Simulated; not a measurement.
# Cl2N2Hf2, PBE: a self-consistent calculation at fixed positions

Program: an electronic-structure code (development build), plane waves with its own PAW datasets. The cell is a known structure type with other elements put in, at an estimated volume. It was generated, and needn't be a real material.

## Input

Lengths are in Å, energies in eV and positions fractional. Keys for the starting density, mixing and convergence are left out.

```yaml
crystal:
  lattice:
    - [4.049135, 0.0, 0.0]
    - [0.0, 3.502627, 0.0]
    - [0.0, 0.0, 8.502545]
  atoms:
    - { symbol: Cl, position: [0.25, 0.25, 0.3393] }
    - { symbol: Cl, position: [0.75, 0.75, 0.6607] }
    - { symbol: "N", position: [0.25, 0.25, 0.959] }
    - { symbol: "N", position: [0.75, 0.75, 0.041] }
    - { symbol: Hf, position: [0.25, 0.75, 0.1] }
    - { symbol: Hf, position: [0.75, 0.25, 0.9] }
kpoints:
  mp_grid: { grid: [5, 5, 2], shift: [0.5, 0.5, 0.0] }
magnetization:
  spin_polarized: false
scf:
  occupations: { method: fermi_dirac }
  lower_state_search: "off"
hamiltonian:
  pseudopotentials: { kind: paw }
  xc: pbe
total_charge: -1
basis:
  ecutwfc: 420
```

## Result

- Free energy: -34368.9945 eV per cell, -5728.1658 eV per atom (its zero depends on the PAW datasets)
- Energy extrapolated to zero smearing: -34368.9178 eV per cell
- Valence electrons: 77
- k-points at the start of the run: 18
- Spin: not polarised

Electrons near each atom are the smooth valence density's integral over a sphere (radii in Å: Cl 1.28, N 1.02, Hf 1.40). The spheres may overlap, only waves up to 11 Å⁻¹ are summed, and the values aren't ionic charges.

| Atom | Electrons |
|---|---|
| Cl 1 | 6.29 |
| Cl 2 | 6.29 |
| N 3 | 5.16 |
| N 4 | 5.16 |
| Hf 5 | 24.53 |
| Hf 6 | 24.53 |

Long-wave Fourier components of the smooth valence density, as its integral over the cell times exp(-iG·r), in electrons:

| h k l | d, Å | Re | Im |
|---|---|---|---|
| 0 0 1 | 8.502 | 42.0 | 0.00 |
| 0 0 2 | 4.251 | 16.1 | 0.00 |
| 1 0 1 | 3.656 | -28.2 | 0.00 |
| 1 0 -1 | 3.656 | 28.2 | 0.00 |
| 0 1 1 | 3.239 | 16.7 | 0.00 |
| 0 1 -1 | 3.239 | -16.7 | 0.00 |
| 1 0 2 | 2.932 | -23.1 | 0.00 |
| 1 0 -2 | 2.932 | 23.1 | 0.00 |
| 0 0 3 | 2.834 | 1.04 | 0.00 |
| 0 1 2 | 2.703 | 39.4 | 0.00 |
| 0 1 -2 | 2.703 | -39.4 | 0.00 |
| 1 1 0 | 2.649 | 19.8 | 0.00 |
| 1 -1 0 | 2.649 | -19.8 | 0.00 |
| 1 1 1 | 2.529 | 21.8 | 0.00 |

This state isn't known to be the ground state.
